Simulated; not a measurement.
# O3LaV, a composed functional: a self-consistent calculation at fixed positions

Program: an electronic-structure code (development build), plane waves with its own PAW datasets. The cell is strained, with displaced atoms. It was generated, and needn't be a real material.

## Input

Lengths are in Å, energies in eV and positions fractional. Keys for the starting density, mixing and convergence are left out.

```yaml
crystal:
  lattice:
    - [3.888677, 0.131533, -0.024484]
    - [0.131533, 3.977324, -0.141631]
    - [-0.024484, -0.141631, 3.867199]
  atoms:
    - { symbol: O, position: [0.489509, 0.501248, 0.00057] }
    - { symbol: O, position: [0.00647, 0.503231, 0.501102] }
    - { symbol: O, position: [0.499607, 0.997448, 0.51929] }
    - { symbol: La, position: [0.98031, 0.019382, 0.966171] }
    - { symbol: V, position: [0.519997, 0.459738, 0.480067], spin: 2.0 }
kpoints:
  mp_grid: { grid: [5, 5, 5], shift: [0, 0, 0] }
magnetization:
  spin_polarized: true
scf:
  occupations: { method: fermi_dirac }
hamiltonian:
  pseudopotentials: { kind: paw }
  xc: { exchange: pbesol, correlation: pbesol, exx: { coeff: 0.238 } }
basis:
  ecutwfc: 420
```

## Result

- Free energy: -10775.1818 eV per cell, -2155.0364 eV per atom (its zero depends on the PAW datasets)
- Energy extrapolated to zero smearing: -10775.1817 eV per cell
- Valence electrons: 42
- k-points at the start of the run: 63
- Spin: collinear
- Total spin moment of the cell: about 2.0 μB

Electrons near each atom are the smooth valence density's integral over a sphere (radii in Å: O 0.95, La 1.40, V 1.40). The spheres may overlap, only waves up to 11 Å⁻¹ are summed, and the values aren't ionic charges. The spin moments are the program's own, from other spheres that don't overlap.

| Atom | Electrons | Spin moment, μB |
|---|---|---|
| O 1 | 5.78 | 0.01 |
| O 2 | 5.77 | 0.02 |
| O 3 | 5.77 | 0.03 |
| La 4 | 8.06 | 0.03 |
| V 5 | 13.40 | 1.36 |

Long-wave Fourier components of the smooth valence density, as the integral over the cell of the density times exp(-iG·r), in electrons:

| h k l | d, Å | Re | Im |
|---|---|---|---|
| 0 1 0 | 3.963 | -8.84 | -2.94 |
| 1 0 0 | 3.882 | -9.07 | 1.37 |
| 0 0 1 | 3.860 | -9.13 | 0.64 |
| 1 1 0 | 2.870 | 7.25 | 1.48 |
| 0 1 -1 | 2.869 | 7.07 | -0.84 |
| 1 0 -1 | 2.749 | 6.61 | -1.88 |
| 1 0 1 | 2.725 | 6.54 | 0.53 |
| 1 -1 0 | 2.686 | 5.90 | -1.58 |
| 0 1 1 | 2.671 | 6.01 | 3.48 |
| 1 1 -1 | 2.370 | 6.71 | 0.04 |
| 1 -1 1 | 2.249 | 6.21 | 2.25 |
| 1 1 1 | 2.241 | 6.32 | -1.62 |
| 1 -1 -1 | 2.162 | 6.51 | 3.67 |
| 0 2 0 | 1.981 | 15.2 | 2.32 |

This state isn't known to be the ground state. A hybrid can settle in a wrong state on a partly filled d or f shell, so these values are doubtful.
